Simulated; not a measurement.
# V5Bi4Ni2Sn, revPBE: a self-consistent calculation at fixed positions

Program: an electronic-structure code (development build), plane waves with its own PAW datasets. The cell is a stack of two films. It was generated, and needn't be a real material.

## Input

Lengths are in Å, energies in eV and positions fractional. Keys for the starting density, mixing and convergence are left out.

```yaml
crystal:
  lattice:
    - [4.178362, 0.018717, -0.026804]
    - [-2.072972, 3.620764, 0.025266]
    - [-0.111436, 0.056955, 17.302421]
  atoms:
    - { symbol: V, position: [0.397761, 0.532963, 0.142115] }
    - { symbol: V, position: [0.74931, 0.205275, 0.314986] }
    - { symbol: V, position: [0.05707, 0.870401, 0.498725] }
    - { symbol: V, position: [0.352886, 0.528386, 0.675938] }
    - { symbol: Bi, position: [0.706883, 0.194246, 0.042038] }
    - { symbol: Bi, position: [0.078719, 0.84645, 0.23537] }
    - { symbol: Bi, position: [0.363653, 0.501535, 0.414174] }
    - { symbol: Bi, position: [0.708595, 0.197475, 0.589899] }
    - { symbol: Ni, position: [0.594092, 0.142586, 0.891212] }
    - { symbol: Ni, position: [0.939957, 0.763555, 0.797343] }
    - { symbol: Sn, position: [0.225114, 0.473199, 0.844422] }
    - { symbol: V, position: [0.967157, 0.833592, 0.951117] }
kpoints:
  mp_grid: { grid: [5, 5, 1], shift: [0.0, 0.5, 0.5] }
magnetization:
  spin_polarized: false
scf:
  occupations: { method: cold, width: 0.2781 }
  lower_state_search: "off"
hamiltonian:
  pseudopotentials: { kind: paw }
  xc: revpbe
basis:
  ecutwfc: 420
```

## Result

- Free energy: -81916.8300 eV per cell, -6826.4025 eV per atom (its zero depends on the PAW datasets)
- Energy extrapolated to zero smearing: -81916.7480 eV per cell
- Valence electrons: 175
- k-points at the start of the run: 13
- Spin: not polarised

Electrons near each atom are the smooth valence density's integral over a sphere (radii in Å: V 1.40, Bi 1.40, Ni 1.38, Sn 1.40). The spheres may overlap, only waves up to 11 Å⁻¹ are summed, and the values aren't ionic charges.

| Atom | Electrons |
|---|---|
| V 1 | 11.79 |
| V 2 | 11.92 |
| V 3 | 11.92 |
| V 4 | 11.71 |
| Bi 5 | 13.02 |
| Bi 6 | 13.04 |
| Bi 7 | 13.00 |
| Bi 8 | 13.01 |
| Ni 9 | 17.87 |
| Ni 10 | 17.64 |
| Sn 11 | 12.64 |
| V 12 | 12.03 |

Long-wave Fourier components of the smooth valence density, as its integral over the cell times exp(-iG·r), in electrons:

| h k l | d, Å | Re | Im |
|---|---|---|---|
| 0 0 1 | 17.301 | 13.9 | 15.1 |
| 0 0 2 | 8.650 | -1.12 | 23.4 |
| 0 0 3 | 5.767 | -17.5 | 15.3 |
| 0 0 4 | 4.325 | -12.7 | -6.60 |
| 1 0 0 | 3.635 | 4.94 | 5.89 |
| 0 1 0 | 3.630 | -1.21 | 1.14 |
| 1 -1 0 | 3.607 | -7.82 | -6.72 |
| 1 0 -1 | 3.563 | 1.81 | 6.32 |
| 0 1 1 | 3.557 | 0.93 | -3.32 |
| 1 0 1 | 3.552 | -4.24 | 15.1 |
| 0 1 -1 | 3.548 | 12.6 | 1.47 |
| 1 -1 -1 | 3.541 | -11.5 | -6.97 |
| 1 -1 1 | 3.521 | -2.88 | -7.37 |
| 0 0 5 | 3.460 | -0.65 | -14.3 |

This state isn't known to be the ground state.
